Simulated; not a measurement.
# HSnB2O6, PBE: a self-consistent calculation at fixed positions

Program: an electronic-structure code (development build), plane waves with its own PAW datasets. The cell is a known structure type with other elements put in, then strained and with its atoms displaced. It was generated, and needn't be a real material.

## Input

Lengths are in Å, energies in eV and positions fractional. Keys for the starting density, mixing and convergence are left out.

```yaml
crystal:
  lattice:
    - [4.680272, -0.023036, 0.008077]
    - [-2.360086, 3.900837, -0.036087]
    - [0.021962, -2.63256, 4.947352]
  atoms:
    - { symbol: H, position: [0.988941, 0.98367, 0.994401] }
    - { symbol: Sn, position: [0.47478, 0.014702, 0.516456] }
    - { symbol: B, position: [0.264626, 0.482946, 0.725762] }
    - { symbol: B, position: [0.744697, 0.491492, 0.262078] }
    - { symbol: O, position: [0.499097, 0.445646, 0.698174] }
    - { symbol: O, position: [0.282461, 0.767745, 0.754211] }
    - { symbol: O, position: [0.966107, 0.216707, 0.738607] }
    - { symbol: O, position: [0.46489, 0.522281, 0.265302] }
    - { symbol: O, position: [0.743133, 0.192766, 0.275765] }
    - { symbol: O, position: [0.015861, 0.764742, 0.250923] }
kpoints:
  mp_grid: { grid: [5, 5, 4], shift: [0.5, 0.5, 0.0] }
magnetization:
  spin_polarized: false
scf:
  occupations: { method: fermi_dirac }
  lower_state_search: "off"
hamiltonian:
  pseudopotentials: { kind: paw }
  xc: pbe
basis:
  ecutwfc: 420
```

## Result

- Free energy: -9750.6663 eV per cell, -975.0666 eV per atom (its zero depends on the PAW datasets)
- Energy extrapolated to zero smearing: -9750.5906 eV per cell
- Valence electrons: 57
- k-points at the start of the run: 51
- Spin: not polarised

Electrons near each atom are the smooth valence density's integral over a sphere (radii in Å: H 0.66, Sn 1.40, B 1.15, O 0.95). The spheres may overlap, only waves up to 11 Å⁻¹ are summed, and the values aren't ionic charges.

| Atom | Electrons |
|---|---|
| H 1 | 0.27 |
| Sn 2 | 13.37 |
| B 3 | 7.50 |
| B 4 | 5.82 |
| O 5 | 6.24 |
| O 6 | 6.05 |
| O 7 | 5.86 |
| O 8 | 5.80 |
| O 9 | 5.86 |
| O 10 | 5.95 |

Long-wave Fourier components of the smooth valence density, as its integral over the cell times exp(-iG·r), in electrons:

| h k l | d, Å | Re | Im |
|---|---|---|---|
| 0 0 1 | 4.926 | -13.9 | 0.93 |
| 1 -1 0 | 3.875 | -8.81 | -0.19 |
| 1 0 0 | 3.849 | -10.3 | -1.99 |
| 0 1 -1 | 3.776 | -9.50 | 1.84 |
| 1 -1 1 | 3.553 | -0.31 | 0.94 |
| 1 0 -1 | 3.521 | 0.92 | 2.47 |
| 0 1 0 | 3.418 | 0.79 | -1.57 |
| 1 -1 -1 | 2.707 | 12.8 | 2.42 |
| 1 0 1 | 2.704 | 17.3 | -1.08 |
| 0 1 -2 | 2.700 | 14.3 | -1.23 |
| 0 0 2 | 2.463 | -16.9 | -2.24 |
| 1 -1 2 | 2.396 | -5.96 | -4.86 |
| 1 0 -2 | 2.382 | -4.40 | -2.86 |
| 2 -1 0 | 2.340 | -0.07 | 1.47 |

This state isn't known to be the ground state.
